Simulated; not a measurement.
# Sb2Na6, r2SCAN: a self-consistent calculation at fixed positions

Program: an electronic-structure code (development build), plane waves with its own PAW datasets. The cell is disordered. It was generated, and needn't be a real material.

## Input

Lengths are in Å, energies in eV and positions fractional. Keys for the starting density, mixing and convergence are left out.

```yaml
crystal:
  lattice:
    - [5.142109, 0.889162, 0.947645]
    - [0.136566, 8.031983, -0.429331]
    - [-3.140755, -2.1153, 5.659473]
  atoms:
    - { symbol: Sb, position: [0.832325, 0.820374, 0.938474] }
    - { symbol: Sb, position: [0.201129, 0.40265, 0.988477] }
    - { symbol: Na, position: [0.277279, 0.895889, 0.587466] }
    - { symbol: Na, position: [0.690219, 0.433299, 0.637305] }
    - { symbol: Na, position: [0.583883, 0.702863, 0.211272] }
    - { symbol: Na, position: [0.72535, 0.208393, 0.95195] }
    - { symbol: Na, position: [0.086408, 0.48703, 0.420686] }
    - { symbol: Na, position: [0.317289, 0.085269, 0.216096] }
kpoints:
  mp_grid: { grid: [4, 3, 3], shift: [0.5, 0.0, 0.0] }
magnetization:
  spin_polarized: false
scf:
  occupations: { method: fermi_dirac, width: 0.0213 }
  lower_state_search: "off"
hamiltonian:
  pseudopotentials: { kind: paw }
  xc: r2scan
basis:
  ecutwfc: 500
```

## Result

- Free energy: -21931.2023 eV per cell, -2741.4003 eV per atom (its zero depends on the PAW datasets)
- Energy extrapolated to zero smearing: -21931.1999 eV per cell
- Valence electrons: 84
- k-points at the start of the run: 18
- Spin: not polarised

Electrons near each atom are the smooth valence density's integral over a sphere (radii in Å: Sb 1.40, Na 1.40). The spheres may overlap, only waves up to 11 Å⁻¹ are summed, and the values aren't ionic charges.

| Atom | Electrons |
|---|---|
| Sb 1 | 13.04 |
| Sb 2 | 13.09 |
| Na 3 | 8.18 |
| Na 4 | 8.27 |
| Na 5 | 8.26 |
| Na 6 | 8.33 |
| Na 7 | 8.26 |
| Na 8 | 8.24 |

Long-wave Fourier components of the smooth valence density, as the integral over the cell of the density times exp(-iG·r), in electrons:

| h k l | d, Å | Re | Im |
|---|---|---|---|
| 0 1 0 | 7.487 | -7.74 | 1.18 |
| 0 0 1 | 6.027 | 17.5 | -0.90 |
| 0 1 -1 | 5.690 | 2.35 | -3.53 |
| 1 0 0 | 4.960 | 1.07 | -0.95 |
| 1 0 -1 | 4.602 | 14.5 | 4.50 |
| 1 1 -1 | 4.580 | -3.94 | 6.70 |
| 1 1 0 | 4.242 | -14.4 | -0.87 |
| 0 1 1 | 4.088 | 5.39 | -5.24 |
| 1 -1 0 | 4.035 | 1.70 | 0.26 |
| 0 2 -1 | 3.781 | -0.29 | 1.88 |
| 0 2 0 | 3.744 | 1.91 | 17.5 |
| 1 -1 -1 | 3.483 | 9.49 | 18.3 |
| 1 2 -1 | 3.454 | -2.22 | 2.45 |
| 1 0 1 | 3.349 | -8.71 | 14.3 |

This state isn't known to be the ground state.
